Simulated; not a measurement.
# Be2C, a composed functional: a self-consistent calculation at fixed positions

Program: an electronic-structure code (development build), plane waves with its own PAW datasets. The cell matches entry 9009053 of the Crystallography Open Database, at 1.010 times its volume per atom.

## Input

Lengths are in Å, energies in eV and positions fractional. Keys for the starting density, mixing and convergence are left out.

```yaml
crystal:
  lattice:
    - [0.0, 2.172496, 2.172496]
    - [2.172496, 0.0, 2.172496]
    - [2.172496, 2.172496, 0.0]
  atoms:
    - { symbol: Be, position: [0.25, 0.25, 0.25] }
    - { symbol: Be, position: [0.75, 0.75, 0.75] }
    - { symbol: C, position: [0.0, 0.0, 0.0] }
kpoints:
  mp_grid: { grid: [4, 4, 4], shift: [0, 0, 0] }
magnetization:
  spin_polarized: false
scf:
  occupations: { method: cold, width: 0.0165 }
hamiltonian:
  pseudopotentials: { kind: paw }
  xc:
    exchange: hjs_pbesol
    correlation: pbesol
    exx: { coeff: 0.213, omega: 0.176 }
basis:
  ecutwfc: 420
```

## Result

The hybrid ran on the mesh above. Its free energy and density were then corrected to a 7×7×7 mesh, by adding the change that a PBEsol run showed between the two meshes.

- Free energy: -430.8091 eV per cell, -143.6030 eV per atom (its zero depends on the PAW datasets)
- Valence electrons: 8
- k-points at the start of the run: 8
- Spin: not polarised

Electrons near each atom are the smooth valence density's integral over a sphere (radii in Å: Be 1.31, C 1.06). The spheres may overlap, only waves up to 11 Å⁻¹ are summed, and the values aren't ionic charges.

| Atom | Electrons |
|---|---|
| Be 1 | 3.11 |
| Be 2 | 3.11 |
| C 3 | 4.16 |

Long-wave Fourier components of the smooth valence density, as its integral over the cell times exp(-iG·r), in electrons:

| h k l | d, Å | Re | Im |
|---|---|---|---|
| 0 0 1 | 2.509 | 2.00 | 0.00 |
| 0 1 0 | 2.509 | 2.00 | 0.00 |
| 1 0 0 | 2.509 | 2.00 | 0.00 |
| 1 1 1 | 2.509 | 2.00 | 0.00 |
| 0 1 1 | 2.172 | 1.17 | 0.00 |
| 1 0 1 | 2.172 | 1.17 | 0.00 |
| 1 1 0 | 2.172 | 1.17 | 0.00 |
| 0 1 -1 | 1.536 | 0.35 | 0.00 |
| 1 0 -1 | 1.536 | 0.35 | 0.00 |
| 1 1 2 | 1.536 | 0.35 | 0.00 |
| 1 2 1 | 1.536 | 0.35 | 0.00 |
| 1 -1 0 | 1.536 | 0.35 | 0.00 |
| 2 1 1 | 1.536 | 0.35 | 0.00 |
| 0 1 2 | 1.310 | 0.15 | 0.00 |

This state isn't known to be the ground state.
